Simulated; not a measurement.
# O6Co2Pb2, PBE: a self-consistent calculation at fixed positions

Program: an electronic-structure code (development build), plane waves with its own PAW datasets. The cell is a known structure type with other elements put in, at an estimated volume. It was generated, and needn't be a real material.

## Input

Lengths are in Å, energies in eV and positions fractional. Keys for the starting density, mixing and convergence are left out.

```yaml
crystal:
  lattice:
    - [2.710615, 4.694919, 0.0]
    - [-2.710615, 4.694919, 0.0]
    - [0.0, 0.0, 4.563629]
  atoms:
    - { symbol: O, position: [0.2964, 0.8518, 0.5] }
    - { symbol: O, position: [0.8518, 0.8518, 0.5] }
    - { symbol: O, position: [0.8518, 0.2964, 0.5] }
    - { symbol: Co, position: [0.0, 0.0, 0.25594] }
    - { symbol: Co, position: [0.0, 0.0, 0.74406] }
    - { symbol: Pb, position: [0.3333, 0.3334, 0.5] }
    - { symbol: Pb, position: [0.6667, 0.6666, 0.0] }
    - { symbol: O, position: [0.7036, 0.1482, 0.0] }
    - { symbol: O, position: [0.1482, 0.1482, 0.0] }
    - { symbol: O, position: [0.1482, 0.7036, 0.0] }
kpoints:
  mp_grid: { grid: [4, 4, 4], shift: [0.0, 0.0, 0.0] }
magnetization:
  spin_polarized: false
scf:
  occupations: { method: fermi_dirac, width: 0.0102 }
  lower_state_search: "off"
hamiltonian:
  pseudopotentials: { kind: paw }
  xc: pbe
basis:
  ecutwfc: 420
```

## Result

- Free energy: -37463.4763 eV per cell, -3746.3476 eV per atom (its zero depends on the PAW datasets)
- Energy extrapolated to zero smearing: -37463.4735 eV per cell
- Valence electrons: 98
- k-points at the start of the run: 21
- Spin: not polarised

Electrons near each atom are the smooth valence density's integral over a sphere (radii in Å: O 0.95, Co 1.39, Pb 1.40). The spheres may overlap, only waves up to 11 Å⁻¹ are summed, and the values aren't ionic charges.

| Atom | Electrons |
|---|---|
| O 1 | 5.73 |
| O 2 | 5.73 |
| O 3 | 5.73 |
| Co 4 | 19.54 |
| Co 5 | 19.54 |
| Pb 6 | 11.72 |
| Pb 7 | 11.71 |
| O 8 | 5.69 |
| O 9 | 5.69 |
| O 10 | 5.70 |

Long-wave Fourier components of the smooth valence density, as its integral over the cell times exp(-iG·r), in electrons:

| h k l | d, Å | Re | Im |
|---|---|---|---|
| 0 1 0 | 4.695 | 28.6 | -0.01 |
| 1 0 0 | 4.695 | 28.7 | -0.01 |
| 1 1 0 | 4.695 | 28.7 | 0.01 |
| 0 0 1 | 4.564 | -1.06 | 0.00 |
| 0 1 1 | 3.272 | -0.97 | 7.85 |
| 0 1 -1 | 3.272 | -0.97 | 7.85 |
| 1 0 1 | 3.272 | -0.97 | 7.86 |
| 1 0 -1 | 3.272 | -0.97 | 7.86 |
| 1 1 1 | 3.272 | -0.97 | -7.86 |
| 1 1 -1 | 3.272 | -0.97 | -7.86 |
| 1 2 0 | 2.711 | 29.5 | 0.00 |
| 1 -1 0 | 2.711 | 29.5 | 0.00 |
| 2 1 0 | 2.711 | 29.5 | 0.00 |
| 0 2 0 | 2.348 | 5.70 | 0.01 |

This state isn't known to be the ground state.
